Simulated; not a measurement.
# LiCrO2, a composed functional: a self-consistent calculation at fixed positions

Program: an electronic-structure code (development build), plane waves with its own PAW datasets. The cell is a known structure type with other elements put in, at an estimated volume. It was generated, and needn't be a real material.

## Input

Lengths are in Å, energies in eV and positions fractional. Keys for the starting density, mixing and convergence are left out.

```yaml
crystal:
  lattice:
    - [1.43664, 2.488333, 0.0]
    - [-1.43664, 2.488333, 0.0]
    - [0.0, -1.658888, 4.780843]
  atoms:
    - { symbol: Li, position: [0.0, 0.0, 0.0] }
    - { symbol: Cr, position: [0.5, 0.5, 0.5], spin: 3.0 }
    - { symbol: O, position: [0.2397, 0.2397, 0.7191] }
    - { symbol: O, position: [0.7603, 0.7603, 0.2809] }
kpoints:
  mp_grid: { grid: [4, 4, 2], shift: [0, 0, 0] }
magnetization:
  spin_polarized: true
scf:
  occupations: { method: fermi_dirac }
hamiltonian:
  pseudopotentials: { kind: paw }
  xc: { preset: r2scan0, exx: 0.084 }
basis:
  ecutwfc: 500
```

## Result

The hybrid ran on the mesh above. Its free energy and density were then corrected to a 7×7×4 mesh, by adding the change that an r2SCAN run showed between the two meshes.

- Free energy: -4728.7052 eV per cell, -1182.1763 eV per atom (its zero depends on the PAW datasets)
- Valence electrons: 29
- k-points at the start of the run: 14
- Spin: collinear
- Total spin moment of the cell: about 3.0 μB

Electrons near each atom are the smooth valence density's integral over a sphere (radii in Å: Li 1.40, Cr 1.40, O 0.95). The spheres may overlap, only waves up to 11 Å⁻¹ are summed, and the values aren't ionic charges. The spin moments are the program's own, from other spheres that don't overlap.

| Atom | Electrons | Spin moment, μB |
|---|---|---|
| Li 1 | 3.29 | 0.00 |
| Cr 2 | 14.42 | 2.42 |
| O 3 | 5.85 | 0.05 |
| O 4 | 5.85 | 0.05 |

Long-wave Fourier components of the smooth valence density, as its integral over the cell times exp(-iG·r), in electrons:

| h k l | d, Å | Re | Im |
|---|---|---|---|
| 0 0 1 | 4.781 | -11.3 | 0.00 |
| 0 1 0 | 2.452 | -5.87 | 0.00 |
| 1 1 -1 | 2.452 | -5.87 | 0.00 |
| 1 0 0 | 2.452 | -5.87 | 0.00 |
| 0 0 2 | 2.390 | 2.54 | 0.00 |
| 0 1 -1 | 2.351 | 2.01 | 0.00 |
| 1 0 -1 | 2.351 | 2.01 | 0.00 |
| 1 1 0 | 2.351 | 2.01 | 0.00 |
| 0 1 1 | 2.044 | 14.4 | 0.00 |
| 1 0 1 | 2.044 | 14.4 | 0.00 |
| 1 1 -2 | 2.044 | 14.4 | 0.00 |
| 0 1 -2 | 1.880 | -2.99 | 0.00 |
| 1 0 -2 | 1.880 | -2.99 | 0.00 |
| 1 1 1 | 1.880 | -2.99 | 0.00 |

This state isn't known to be the ground state. A hybrid can settle in a wrong state on a partly filled d or f shell, so these values are doubtful.
